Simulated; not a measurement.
# Sr2Cu3S2O2, PBE: a self-consistent calculation at fixed positions

Program: an electronic-structure code (development build), plane waves with its own PAW datasets. The cell is strained, with displaced atoms. It was generated, and needn't be a real material.

## Input

Lengths are in Å, energies in eV and positions fractional. Keys for the starting density, mixing and convergence are left out.

```yaml
crystal:
  lattice:
    - [0.012263, 3.849765, 0.029428]
    - [3.87685, 0.012263, -0.010176]
    - [1.968201, 1.862634, -8.90455]
  atoms:
    - { symbol: Sr, position: [0.587318, 0.598199, 0.818121] }
    - { symbol: Sr, position: [0.409168, 0.399164, 0.181452] }
    - { symbol: Cu, position: [0.011374, 0.983997, 0.014173] }
    - { symbol: S, position: [0.17605, 0.179974, 0.658245] }
    - { symbol: S, position: [0.810574, 0.841344, 0.349502] }
    - { symbol: Cu, position: [0.238248, 0.755148, 0.496893] }
    - { symbol: Cu, position: [0.754559, 0.260101, 0.502094] }
    - { symbol: O, position: [0.999671, 0.501043, 0.996549] }
    - { symbol: O, position: [0.510783, 0.993266, 0.997172] }
kpoints:
  mp_grid: { grid: [5, 5, 2], shift: [0.5, 0.5, 0.0] }
magnetization:
  spin_polarized: false
scf:
  occupations: { method: fermi_dirac }
  lower_state_search: "off"
hamiltonian:
  pseudopotentials: { kind: paw }
  xc: pbe
basis:
  ecutwfc: 420
```

## Result

- Free energy: -29909.6376 eV per cell, -3323.2931 eV per atom (its zero depends on the PAW datasets)
- Energy extrapolated to zero smearing: -29909.6000 eV per cell
- Valence electrons: 101
- k-points at the start of the run: 26
- Spin: not polarised

Electrons near each atom are the smooth valence density's integral over a sphere (radii in Å: Sr 1.40, Cu 1.40, S 1.32, O 0.95). The spheres may overlap, only waves up to 11 Å⁻¹ are summed, and the values aren't ionic charges.

| Atom | Electrons |
|---|---|
| Sr 1 | 8.12 |
| Sr 2 | 8.12 |
| Cu 3 | 19.27 |
| S 4 | 5.49 |
| S 5 | 5.52 |
| Cu 6 | 18.77 |
| Cu 7 | 18.78 |
| O 8 | 5.70 |
| O 9 | 5.71 |

Long-wave Fourier components of the smooth valence density, as its integral over the cell times exp(-iG·r), in electrons:

| h k l | d, Å | Re | Im |
|---|---|---|---|
| 0 0 1 | 8.913 | -5.47 | -1.34 |
| 0 0 2 | 4.457 | 48.5 | -2.17 |
| 0 1 1 | 3.792 | 9.75 | -0.04 |
| 0 1 0 | 3.784 | 9.16 | 1.54 |
| 1 0 0 | 3.775 | 10.4 | -0.72 |
| 1 0 1 | 3.751 | 7.36 | -2.26 |
| 0 1 2 | 3.255 | 8.39 | -0.23 |
| 1 0 -1 | 3.254 | 9.32 | 0.20 |
| 0 1 -1 | 3.239 | 10.7 | 3.38 |
| 1 0 2 | 3.208 | 12.6 | -3.21 |
| 0 0 3 | 2.971 | -9.89 | -3.99 |
| 1 1 1 | 2.740 | -9.70 | -0.32 |
| 1 -1 0 | 2.723 | -9.96 | -3.40 |
| 1 0 -2 | 2.636 | 24.3 | 2.04 |

This state isn't known to be the ground state.
